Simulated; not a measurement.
# Mo2InO8Cs, r2SCAN: a self-consistent calculation at fixed positions

Program: an electronic-structure code (development build), plane waves with its own PAW datasets. The cell is a known structure type with other elements put in, at an estimated volume. It was generated, and needn't be a real material.

## Input

Lengths are in Å, energies in eV and positions fractional. Keys for the starting density, mixing and convergence are left out.

```yaml
crystal:
  lattice:
    - [5.8070642, 0.0, 0.0]
    - [-2.9035321, 5.02906592, 0.0]
    - [0.0, 0.0, 7.60998026]
  atoms:
    - { symbol: Mo, position: [0.3333, 0.6667, 0.24013] }
    - { symbol: Mo, position: [0.6667, 0.3333, 0.75987] }
    - { symbol: In, position: [0.0, 0.0, 0.0] }
    - { symbol: O, position: [0.3333, 0.6667, 0.4935] }
    - { symbol: O, position: [0.6667, 0.3333, 0.5065] }
    - { symbol: Cs, position: [0.0, 0.0, 0.5] }
    - { symbol: O, position: [0.151, 0.302, 0.1738] }
    - { symbol: O, position: [0.698, 0.849, 0.1738] }
    - { symbol: O, position: [0.151, 0.849, 0.1738] }
    - { symbol: O, position: [0.302, 0.151, 0.8262] }
    - { symbol: O, position: [0.849, 0.698, 0.8262] }
    - { symbol: O, position: [0.849, 0.151, 0.8262] }
kpoints:
  mp_grid: { grid: [4, 4, 3], shift: [0.0, 0.0, 0.0] }
magnetization:
  spin_polarized: false
scf:
  occupations: { method: fermi_dirac }
  lower_state_search: "off"
hamiltonian:
  pseudopotentials: { kind: paw }
  xc: r2scan
basis:
  ecutwfc: 500
```

## Result

- Free energy: -25782.1608 eV per cell, -2148.5134 eV per atom (its zero depends on the PAW datasets)
- Energy extrapolated to zero smearing: -25782.1608 eV per cell
- Valence electrons: 98
- k-points at the start of the run: 17
- Spin: not polarised

Electrons near each atom are the smooth valence density's integral over a sphere (radii in Å: Mo 1.40, In 1.40, O 0.95, Cs 1.40). The spheres may overlap, only waves up to 11 Å⁻¹ are summed, and the values aren't ionic charges.

| Atom | Electrons |
|---|---|
| Mo 1 | 13.05 |
| Mo 2 | 13.05 |
| In 3 | 12.19 |
| O 4 | 5.50 |
| O 5 | 5.50 |
| Cs 6 | 6.74 |
| O 7 | 5.71 |
| O 8 | 5.71 |
| O 9 | 5.71 |
| O 10 | 5.71 |
| O 11 | 5.71 |
| O 12 | 5.71 |

Long-wave Fourier components of the smooth valence density, as its integral over the cell times exp(-iG·r), in electrons:

| h k l | d, Å | Re | Im |
|---|---|---|---|
| 0 0 1 | 7.610 | 9.99 | 0.00 |
| 1 0 0 | 5.029 | 9.22 | 0.00 |
| 0 1 0 | 5.029 | 9.22 | 0.00 |
| 1 -1 0 | 5.029 | 9.20 | 0.00 |
| 1 0 1 | 4.196 | -10.3 | 0.00 |
| 1 0 -1 | 4.196 | 36.4 | 0.00 |
| 0 1 1 | 4.196 | 36.4 | 0.00 |
| 0 1 -1 | 4.196 | -10.3 | 0.00 |
| 1 -1 1 | 4.196 | 36.4 | 0.00 |
| 1 -1 -1 | 4.196 | -10.3 | 0.00 |
| 0 0 2 | 3.805 | -12.2 | 0.00 |
| 0 1 2 | 3.034 | 15.2 | 0.00 |
| 0 1 -2 | 3.034 | 3.27 | 0.00 |
| 1 0 2 | 3.034 | 3.27 | 0.00 |

This state isn't known to be the ground state.
